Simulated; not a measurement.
# Mg2S2O8, a composed functional: a self-consistent calculation at fixed positions

Program: an electronic-structure code (development build), plane waves with its own PAW datasets. The cell is disordered. It was generated, and needn't be a real material.

## Input

Lengths are in Å, energies in eV and positions fractional. Keys for the starting density, mixing and convergence are left out.

```yaml
crystal:
  lattice:
    - [5.209031, -1.369902, -0.525391]
    - [-0.935348, 5.547778, 1.336487]
    - [0.255125, 0.33641, 5.246567]
  atoms:
    - { symbol: Mg, position: [0.354432, 0.310746, 0.281951] }
    - { symbol: Mg, position: [0.645939, 0.900948, 0.010616] }
    - { symbol: S, position: [0.521256, 0.333828, 0.785153] }
    - { symbol: S, position: [0.70996, 0.071447, 0.461477] }
    - { symbol: O, position: [0.30163, 0.930901, 0.677088] }
    - { symbol: O, position: [0.935579, 0.503072, 0.581962] }
    - { symbol: O, position: [0.821968, 0.414416, 0.095724] }
    - { symbol: O, position: [0.332927, 0.620782, 0.638649] }
    - { symbol: O, position: [0.074871, 0.712573, 0.219413] }
    - { symbol: O, position: [0.058751, 0.334371, 0.905726] }
    - { symbol: O, position: [0.880805, 0.715776, 0.7834] }
    - { symbol: O, position: [0.067897, 0.101534, 0.70819] }
kpoints:
  mp_grid: { grid: [4, 4, 4], shift: [0.5, 0.5, 0.5] }
magnetization:
  spin_polarized: false
scf:
  occupations: { method: fermi_dirac }
  lower_state_search: "off"
hamiltonian:
  pseudopotentials: { kind: paw }
  xc: { exchange: { rpw86: 0.4, b88: 0.6 }, correlation: lyp }
basis:
  ecutwfc: 420
```

## Result

- Free energy: -10220.5953 eV per cell, -851.7163 eV per atom (its zero depends on the PAW datasets)
- Energy extrapolated to zero smearing: -10220.4578 eV per cell
- Valence electrons: 80
- k-points at the start of the run: 32
- Spin: not polarised

Electrons near each atom are the smooth valence density's integral over a sphere (radii in Å: Mg 1.40, S 1.32, O 0.95). The spheres may overlap, only waves up to 11 Å⁻¹ are summed, and the values aren't ionic charges.

| Atom | Electrons |
|---|---|
| Mg 1 | 8.65 |
| Mg 2 | 8.65 |
| S 3 | 5.10 |
| S 4 | 5.06 |
| O 5 | 5.35 |
| O 6 | 5.26 |
| O 7 | 5.34 |
| O 8 | 5.31 |
| O 9 | 5.27 |
| O 10 | 5.35 |
| O 11 | 5.32 |
| O 12 | 5.38 |

Long-wave Fourier components of the smooth valence density, as the integral over the cell of the density times exp(-iG·r), in electrons:

| h k l | d, Å | Re | Im |
|---|---|---|---|
| 0 0 1 | 5.038 | 2.51 | 11.1 |
| 0 1 0 | 5.031 | -4.20 | -2.54 |
| 1 0 0 | 4.900 | 5.89 | -1.00 |
| 1 -1 0 | 4.610 | -3.95 | -0.71 |
| 0 1 1 | 4.203 | -4.02 | 4.29 |
| 1 -1 -1 | 3.804 | 3.56 | 4.28 |
| 1 0 1 | 3.625 | 2.00 | 15.4 |
| 1 0 -1 | 3.410 | -0.37 | 4.50 |
| 0 1 -1 | 3.143 | 6.33 | -3.19 |
| 1 -1 1 | 3.103 | -1.48 | 5.33 |
| 1 1 0 | 2.945 | -10.9 | 3.95 |
| 1 1 1 | 2.802 | 3.78 | 0.52 |
| 1 -2 -1 | 2.761 | -9.85 | 1.75 |
| 1 -2 0 | 2.758 | 2.95 | 15.6 |

This state isn't known to be the ground state.
